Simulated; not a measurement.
# Y2Te4Ba2, r2SCAN: a self-consistent calculation at fixed positions

Program: an electronic-structure code (development build), plane waves with its own PAW datasets. The cell is a known structure type with other elements put in, then strained and with its atoms displaced. It was generated, and needn't be a real material.

## Input

Lengths are in Å, energies in eV and positions fractional. Keys for the starting density, mixing and convergence are left out.

```yaml
crystal:
  lattice:
    - [-4.273892, 4.27404, 3.511482]
    - [4.363826, -4.425379, 3.789647]
    - [4.273556, 4.425042, -3.685962]
  atoms:
    - { symbol: "Y", position: [0.747929, 0.243038, 0.50666] }
    - { symbol: "Y", position: [0.250429, 0.745823, 0.494854] }
    - { symbol: Te, position: [0.683505, 0.187031, 0.866455] }
    - { symbol: Te, position: [0.1726, 0.332125, 0.517904] }
    - { symbol: Te, position: [0.31479, 0.817571, 0.140126] }
    - { symbol: Te, position: [0.835235, 0.68126, 0.508102] }
    - { symbol: Ba, position: [0.241739, 0.252078, 0.00027] }
    - { symbol: Ba, position: [0.770544, 0.734525, 0.000803] }
kpoints:
  mp_grid: { grid: [4, 3, 3], shift: [0.0, 0.5, 0.0] }
magnetization:
  spin_polarized: false
scf:
  occupations: { method: fermi_dirac, width: 0.0876 }
  lower_state_search: "off"
hamiltonian:
  pseudopotentials: { kind: paw }
  xc: r2scan
basis:
  ecutwfc: 500
```

## Result

- Free energy: -47638.8459 eV per cell, -5954.8557 eV per atom (its zero depends on the PAW datasets)
- Energy extrapolated to zero smearing: -47638.7763 eV per cell
- Valence electrons: 106
- k-points at the start of the run: 19
- Spin: not polarised

Electrons near each atom are the smooth valence density's integral over a sphere (radii in Å: Y 1.40, Te 1.40, Ba 1.40). The spheres may overlap, only waves up to 11 Å⁻¹ are summed, and the values aren't ionic charges.

| Atom | Electrons |
|---|---|
| Y 1 | 9.04 |
| Y 2 | 9.02 |
| Te 3 | 14.30 |
| Te 4 | 14.34 |
| Te 5 | 14.31 |
| Te 6 | 14.31 |
| Ba 7 | 7.37 |
| Ba 8 | 7.39 |

Long-wave Fourier components of the smooth valence density, as its integral over the cell times exp(-iG·r), in electrons:

| h k l | d, Å | Re | Im |
|---|---|---|---|
| 0 0 1 | 6.129 | -12.6 | 1.96 |
| 1 -1 0 | 6.125 | -15.6 | -0.95 |
| 0 1 -1 | 5.704 | -1.77 | 0.34 |
| 0 1 0 | 5.641 | -2.17 | 0.34 |
| 1 0 -1 | 5.507 | -0.25 | -0.52 |
| 1 0 0 | 5.479 | 3.49 | -0.43 |
| 1 -1 1 | 4.347 | -4.18 | -0.53 |
| 1 -1 -1 | 4.318 | -2.98 | -3.16 |
| 1 1 -1 | 3.647 | 22.3 | -0.05 |
| 1 -2 1 | 3.496 | 29.4 | -0.14 |
| 1 -2 0 | 3.474 | -31.5 | -1.33 |
| 0 1 -2 | 3.465 | -28.5 | -1.59 |
| 0 1 1 | 3.423 | 30.2 | -1.97 |
| 1 0 -2 | 3.412 | 31.3 | 2.48 |

This state isn't known to be the ground state.
